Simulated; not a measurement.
# Ca4Ga6Ag2, a composed functional: a self-consistent calculation at fixed positions

Program: an electronic-structure code (development build), plane waves with its own PAW datasets. The cell is a known structure type with other elements put in, at an estimated volume. It was generated, and needn't be a real material.

## Input

Lengths are in Å, energies in eV and positions fractional. Keys for the starting density, mixing and convergence are left out.

```yaml
crystal:
  lattice:
    - [-4.216203, 7.297099, 0.0]
    - [4.216203, 0.0, 4.38404]
    - [4.216203, 7.297099, 0.0]
  atoms:
    - { symbol: Ca, position: [0.24885, 0.4977, 0.75115] }
    - { symbol: Ca, position: [0.75115, 0.5023, 0.24885] }
    - { symbol: Ca, position: [0.25, 0.5, 0.25] }
    - { symbol: Ca, position: [0.75, 0.5, 0.75] }
    - { symbol: Ga, position: [0.83667, 0.0, 0.32473] }
    - { symbol: Ga, position: [0.16333, 0.0, 0.67527] }
    - { symbol: Ga, position: [0.67527, 0.0, 0.16333] }
    - { symbol: Ga, position: [0.32473, 0.0, 0.83667] }
    - { symbol: Ga, position: [0.1618, 0.0, 0.1618] }
    - { symbol: Ga, position: [0.8382, 0.0, 0.8382] }
    - { symbol: Ag, position: [0.66668, 0.0, 0.66668] }
    - { symbol: Ag, position: [0.33332, 0.0, 0.33332] }
kpoints:
  mp_grid: { grid: [3, 4, 3], shift: [0.0, 0.0, 0.0] }
magnetization:
  spin_polarized: false
scf:
  occupations: { method: fermi_dirac }
  lower_state_search: "off"
hamiltonian:
  pseudopotentials: { kind: paw }
  xc: { exchange: { rpbe: 0.29, slater: 0.71 }, correlation: lda }
basis:
  ecutwfc: 420
```

## Result

- Free energy: -44648.6993 eV per cell, -3720.7249 eV per atom (its zero depends on the PAW datasets)
- Energy extrapolated to zero smearing: -44648.5787 eV per cell
- Valence electrons: 156
- k-points at the start of the run: 14
- Spin: not polarised

Electrons near each atom are the smooth valence density's integral over a sphere (radii in Å: Ca 1.40, Ga 1.40, Ag 1.40). The spheres may overlap, only waves up to 11 Å⁻¹ are summed, and the values aren't ionic charges.

| Atom | Electrons |
|---|---|
| Ca 1 | 8.42 |
| Ca 2 | 8.42 |
| Ca 3 | 8.37 |
| Ca 4 | 8.37 |
| Ga 5 | 12.29 |
| Ga 6 | 12.29 |
| Ga 7 | 12.29 |
| Ga 8 | 12.29 |
| Ga 9 | 12.25 |
| Ga 10 | 12.25 |
| Ag 11 | 18.28 |
| Ag 12 | 18.28 |

Long-wave Fourier components of the smooth valence density, as its integral over the cell times exp(-iG·r), in electrons:

| h k l | d, Å | Re | Im |
|---|---|---|---|
| 1 0 1 | 7.297 | -2.82 | 0.00 |
| 0 0 1 | 5.611 | -2.95 | 0.00 |
| 0 1 1 | 5.611 | -2.95 | 0.00 |
| 1 0 0 | 5.611 | -2.95 | 0.00 |
| 1 -1 0 | 5.611 | -2.95 | 0.00 |
| 0 1 0 | 4.384 | 67.0 | 0.00 |
| 1 -1 -1 | 4.216 | 9.41 | 0.00 |
| 1 0 2 | 3.798 | 8.95 | 0.00 |
| 1 1 2 | 3.798 | 8.95 | 0.00 |
| 2 0 1 | 3.798 | 8.95 | 0.00 |
| 2 -1 1 | 3.798 | 8.95 | 0.00 |
| 1 -1 1 | 3.758 | -2.12 | 0.00 |
| 1 1 1 | 3.758 | -2.12 | 0.00 |
| 0 1 2 | 3.651 | -18.5 | 0.00 |

This state isn't known to be the ground state.
